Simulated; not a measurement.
# Ca2Ni2Re2H2, a composed functional +U: a self-consistent calculation at fixed positions

Program: an electronic-structure code (development build), plane waves with its own PAW datasets. The cell is a known structure type with other elements put in, then strained and with its atoms displaced. It was generated, and needn't be a real material.

## Input

Lengths are in Å, energies in eV and positions fractional. Keys for the starting density, mixing and convergence are left out.

```yaml
crystal:
  lattice:
    - [3.995321, 0.018515, -0.003916]
    - [0.018515, 3.944793, -0.035166]
    - [-0.007598, -0.068228, 7.703353]
  atoms:
    - { symbol: Ca, position: [0.236574, 0.244736, 0.142282] }
    - { symbol: Ca, position: [0.732429, 0.763267, 0.851573] }
    - { symbol: Ni, position: [0.761604, 0.237665, 0.489935] }
    - { symbol: Ni, position: [0.228298, 0.766337, 0.50682] }
    - { symbol: Re, position: [0.24042, 0.268148, 0.660973] }
    - { symbol: Re, position: [0.752446, 0.747451, 0.348374] }
    - { symbol: H, position: [0.726427, 0.228059, 0.993496] }
    - { symbol: H, position: [0.251496, 0.738332, 0.017025] }
kpoints:
  mp_grid: { grid: [5, 5, 3], shift: [0.0, 0.0, 0.5] }
magnetization:
  spin_polarized: false
scf:
  occupations: { method: fermi_dirac }
  lower_state_search: "off"
hamiltonian:
  pseudopotentials: { kind: paw }
  xc: { exchange: slater, correlation: lyp }
  hubbard:
    projectors: all-electron-ortho-atomic
    sites:
      - { species: Ni, l: d, u_eff: 2.12 }
      - { species: Re, l: d, u_eff: 0.79 }
basis:
  ecutwfc: 420
```

## Result

- Free energy: -36027.1511 eV per cell, -4503.3939 eV per atom (its zero depends on the PAW datasets)
- Energy extrapolated to zero smearing: -36027.0056 eV per cell
- Valence electrons: 88
- k-points at the start of the run: 38
- Spin: not polarised

Electrons near each atom are the smooth valence density's integral over a sphere (radii in Å: Ca 1.40, Ni 1.38, Re 1.40, H 0.66). The spheres may overlap, only waves up to 11 Å⁻¹ are summed, and the values aren't ionic charges.

| Atom | Electrons |
|---|---|
| Ca 1 | 8.57 |
| Ca 2 | 8.57 |
| Ni 3 | 18.46 |
| Ni 4 | 18.44 |
| Re 5 | 13.66 |
| Re 6 | 13.76 |
| H 7 | 0.61 |
| H 8 | 0.60 |

Eigenvalues of the Hubbard occupation matrices (for one spin):

- Ni 3 3d: 0.82 0.86 0.87 0.89 0.92
- Ni 4 3d: 0.83 0.86 0.87 0.88 0.93
- Re 5 5d: 0.60 0.63 0.64 0.65 0.66
- Re 6 5d: 0.58 0.61 0.65 0.66 0.67

Long-wave Fourier components of the smooth valence density, as its integral over the cell times exp(-iG·r), in electrons:

| h k l | d, Å | Re | Im |
|---|---|---|---|
| 0 0 1 | 7.702 | -36.5 | 0.25 |
| 1 0 0 | 3.995 | 3.68 | 0.08 |
| 0 1 0 | 3.944 | 2.25 | 0.01 |
| 0 0 2 | 3.851 | 20.4 | 0.82 |
| 1 0 -1 | 3.549 | -10.9 | -0.16 |
| 1 0 1 | 3.544 | 3.59 | -1.38 |
| 0 1 -1 | 3.536 | -5.73 | -0.15 |
| 0 1 1 | 3.486 | 2.76 | -1.21 |
| 1 1 0 | 2.820 | 1.84 | 0.40 |
| 1 -1 0 | 2.794 | -1.66 | 1.27 |
| 0 1 -2 | 2.780 | 23.6 | -0.51 |
| 1 0 -2 | 2.775 | 29.2 | 1.77 |
| 1 0 2 | 2.770 | -24.4 | -0.85 |
| 0 1 2 | 2.731 | -18.0 | 1.33 |

This state isn't known to be the ground state.
